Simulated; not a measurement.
# LuBiO4Br, Hartree-Fock: a self-consistent calculation at fixed positions

Program: an electronic-structure code (development build), plane waves with its own PAW datasets. The cell is a crystal's, with a point defect. It was generated, and needn't be a real material.

## Input

Lengths are in Å, energies in eV and positions fractional. Keys for the starting density, mixing and convergence are left out.

```yaml
crystal:
  lattice:
    - [3.895774, -0.011958, 0.13745]
    - [-0.011958, 3.863936, 0.095921]
    - [0.326375, 0.227765, 8.797529]
  atoms:
    - { symbol: Lu, position: [0.995855, 0.985483, 0.995361] }
    - { symbol: Bi, position: [0.485986, 0.49785, 0.269962] }
    - { symbol: O, position: [0.485101, 0.021912, 0.853698] }
    - { symbol: O, position: [0.004757, 0.476268, 0.865116] }
    - { symbol: O, position: [0.522159, 0.000644, 0.150139] }
    - { symbol: O, position: [0.956112, 0.534091, 0.14171] }
    - { symbol: Br, position: [0.009128, 0.011089, 0.502157] }
kpoints:
  mp_grid: { grid: [3, 3, 1], shift: [0, 0, 0] }
magnetization:
  spin_polarized: false
scf:
  occupations: { method: cold, width: 0.0563 }
hamiltonian:
  pseudopotentials: { kind: paw }
  xc: hf
total_charge: -2
basis:
  ecutwfc: 420
```

## Result

The hybrid ran on the mesh above. Its free energy and density were then corrected to a 5×5×2 mesh, by adding the change that a PBE run showed between the two meshes.

- Free energy: -31830.7436 eV per cell, -4547.2491 eV per atom (its zero depends on the PAW datasets)
- Valence electrons: 73
- k-points at the start of the run: 5
- Spin: not polarised

Electrons near each atom are the smooth valence density's integral over a sphere (radii in Å: Lu 1.40, Bi 1.40, O 0.95, Br 1.40). The spheres may overlap, only waves up to 11 Å⁻¹ are summed, and the values aren't ionic charges.

| Atom | Electrons |
|---|---|
| Lu 1 | 23.11 |
| Bi 2 | 12.75 |
| O 3 | 5.62 |
| O 4 | 5.67 |
| O 5 | 5.92 |
| O 6 | 5.93 |
| Br 7 | 6.24 |

Long-wave Fourier components of the smooth valence density, as its integral over the cell times exp(-iG·r), in electrons:

| h k l | d, Å | Re | Im |
|---|---|---|---|
| 0 0 1 | 8.772 | 30.3 | -12.5 |
| 0 0 2 | 4.386 | 9.76 | 4.21 |
| 1 0 0 | 3.888 | 14.0 | 0.89 |
| 0 1 0 | 3.860 | 14.0 | 0.92 |
| 1 0 1 | 3.654 | 18.0 | 11.5 |
| 0 1 1 | 3.602 | 17.4 | 11.3 |
| 0 1 -1 | 3.468 | 13.8 | -7.49 |
| 1 0 -1 | 3.463 | 15.1 | -7.54 |
| 1 0 2 | 3.020 | 31.6 | -0.39 |
| 0 1 2 | 2.974 | 28.5 | 0.19 |
| 0 0 3 | 2.924 | 0.82 | 9.26 |
| 0 1 -2 | 2.827 | 23.1 | 2.66 |
| 1 0 -2 | 2.810 | 24.7 | 1.51 |
| 1 -1 0 | 2.752 | 9.07 | -2.18 |

This state isn't known to be the ground state.
